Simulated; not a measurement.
# Ba2Cu2S4, a composed functional +U: a self-consistent calculation at fixed positions

Program: an electronic-structure code (development build), plane waves with its own PAW datasets. The cell is a known structure type with other elements put in, at an estimated volume. It was generated, and needn't be a real material.

## Input

Lengths are in Å, energies in eV and positions fractional. Keys for the starting density, mixing and convergence are left out.

```yaml
crystal:
  lattice:
    - [4.665697, 0.0, 0.0]
    - [0.0, 9.118158, 0.0]
    - [-0.034995, 0.0, 4.662504]
  atoms:
    - { symbol: Ba, position: [0.75, 0.1976, 0.75] }
    - { symbol: Ba, position: [0.25, 0.8024, 0.25] }
    - { symbol: Cu, position: [0.75, 0.5938, 0.75], spin: 1.0 }
    - { symbol: Cu, position: [0.25, 0.4062, 0.25], spin: 1.0 }
    - { symbol: S, position: [0.75, 0.849, 0.75] }
    - { symbol: S, position: [0.25, 0.151, 0.25] }
    - { symbol: S, position: [0.75, 0.5, 0.25] }
    - { symbol: S, position: [0.25, 0.5, 0.75] }
kpoints:
  mp_grid: { grid: [4, 2, 4], shift: [0.0, 0.0, 0.0] }
magnetization:
  spin_polarized: true
scf:
  occupations: { method: methfessel_paxton, width: 0.0269 }
hamiltonian:
  pseudopotentials: { kind: paw }
  xc: { exchange: r2scan, correlation: pbesol }
  hubbard:
    sites: [{ species: Cu, l: d, u_eff: 6.23 }]
    projectors: all-electron-ortho-atomic
basis:
  ecutwfc: 500
```

## Result

- Free energy: -28864.6793 eV per cell, -3608.0849 eV per atom (its zero depends on the PAW datasets)
- Energy extrapolated to zero smearing: -28864.6793 eV per cell
- Valence electrons: 82
- k-points at the start of the run: 20
- Spin: collinear
- Total spin moment of the cell: about 0.1 μB

Electrons near each atom are the smooth valence density's integral over a sphere (radii in Å: Ba 1.40, Cu 1.40, S 1.32). The spheres may overlap, only waves up to 11 Å⁻¹ are summed, and the values aren't ionic charges. The spin moments are the program's own, from other spheres that don't overlap.

| Atom | Electrons | Spin moment, μB |
|---|---|---|
| Ba 1 | 7.31 | 0.00 |
| Ba 2 | 7.31 | 0.00 |
| Cu 3 | 18.56 | 0.01 |
| Cu 4 | 18.56 | 0.01 |
| S 5 | 5.35 | 0.03 |
| S 6 | 5.35 | 0.03 |
| S 7 | 5.27 | 0.02 |
| S 8 | 5.27 | 0.02 |

Long-wave Fourier components of the smooth valence density, as its integral over the cell times exp(-iG·r), in electrons:

| h k l | d, Å | Re | Im |
|---|---|---|---|
| 0 1 0 | 9.118 | -29.4 | 0.00 |
| 0 2 0 | 4.559 | 9.05 | 0.00 |
| 1 1 0 | 4.153 | -14.7 | 0.00 |
| 1 -1 0 | 4.153 | 14.7 | 0.00 |
| 0 1 1 | 4.151 | -14.7 | 0.00 |
| 0 1 -1 | 4.151 | 14.7 | 0.00 |
| 1 0 -1 | 3.310 | 38.5 | 0.00 |
| 1 0 1 | 3.286 | -38.4 | 0.00 |
| 1 2 0 | 3.261 | 26.9 | 0.00 |
| 1 -2 0 | 3.261 | -26.9 | 0.00 |
| 0 2 1 | 3.260 | 26.8 | 0.00 |
| 0 2 -1 | 3.260 | -26.8 | 0.00 |
| 1 1 -1 | 3.112 | -13.4 | 0.00 |
| 1 -1 -1 | 3.112 | -13.4 | 0.00 |

This state isn't known to be the ground state.
